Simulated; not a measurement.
# Te6Ga4, PBE: a self-consistent calculation at fixed positions

Program: an electronic-structure code (development build), plane waves with its own PAW datasets. The cell is a known structure type with other elements put in, then strained and with its atoms displaced. It was generated, and needn't be a real material.

## Input

Lengths are in Å, energies in eV and positions fractional. Keys for the starting density, mixing and convergence are left out.

```yaml
crystal:
  lattice:
    - [-0.104983, 7.647838, -0.027684]
    - [7.740363, -0.104983, 0.024896]
    - [3.799312, 3.791863, -5.667059]
  atoms:
    - { symbol: Te, position: [0.02144, 0.023658, 0.951179] }
    - { symbol: Te, position: [0.76407, 0.269083, 0.460687] }
    - { symbol: Ga, position: [0.611433, 0.404167, 0.183513] }
    - { symbol: Ga, position: [0.159045, 0.458218, 0.680653] }
    - { symbol: Ga, position: [0.214463, 0.409568, 0.179785] }
    - { symbol: Ga, position: [0.158271, 0.855582, 0.685583] }
    - { symbol: Te, position: [0.94381, 0.664229, 0.659126] }
    - { symbol: Te, position: [0.42224, 0.642097, 0.160286] }
    - { symbol: Te, position: [0.395486, 0.674139, 0.64835] }
    - { symbol: Te, position: [0.41168, 0.19165, 0.166448] }
kpoints:
  mp_grid: { grid: [3, 3, 3], shift: [0.0, 0.5, 0.5] }
magnetization:
  spin_polarized: false
scf:
  occupations: { method: fermi_dirac, width: 0.0201 }
  lower_state_search: "off"
hamiltonian:
  pseudopotentials: { kind: paw }
  xc: pbe
basis:
  ecutwfc: 420
```

## Result

- Free energy: -57008.8543 eV per cell, -5700.8854 eV per atom (its zero depends on the PAW datasets)
- Energy extrapolated to zero smearing: -57008.8543 eV per cell
- Valence electrons: 148
- k-points at the start of the run: 14
- Spin: not polarised

Electrons near each atom are the smooth valence density's integral over a sphere (radii in Å: Te 1.40, Ga 1.40). The spheres may overlap, only waves up to 11 Å⁻¹ are summed, and the values aren't ionic charges.

| Atom | Electrons |
|---|---|
| Te 1 | 14.00 |
| Te 2 | 13.99 |
| Ga 3 | 12.34 |
| Ga 4 | 12.41 |
| Ga 5 | 12.41 |
| Ga 6 | 12.36 |
| Te 7 | 14.36 |
| Te 8 | 14.39 |
| Te 9 | 14.41 |
| Te 10 | 14.40 |

Long-wave Fourier components of the smooth valence density, as the integral over the cell of the density times exp(-iG·r), in electrons:

| h k l | d, Å | Re | Im |
|---|---|---|---|
| 0 1 0 | 6.409 | -28.7 | -0.47 |
| 0 1 1 | 6.371 | -28.2 | -0.23 |
| 1 0 1 | 6.359 | 0.65 | 30.3 |
| 1 0 0 | 6.317 | -0.71 | -29.0 |
| 0 0 1 | 5.665 | -1.40 | -0.02 |
| 1 -1 0 | 5.514 | -0.13 | -0.41 |
| 1 1 1 | 5.366 | 0.10 | -0.46 |
| 1 -1 1 | 3.971 | 31.8 | -12.4 |
| 1 -1 -1 | 3.933 | 32.0 | 12.4 |
| 1 1 2 | 3.897 | 31.3 | -10.8 |
| 1 1 0 | 3.895 | 30.4 | 11.4 |
| 0 2 1 | 3.869 | 28.0 | 1.21 |
| 2 0 1 | 3.823 | 27.9 | 1.40 |
| 0 1 -1 | 3.403 | 43.1 | -17.8 |

This state isn't known to be the ground state.
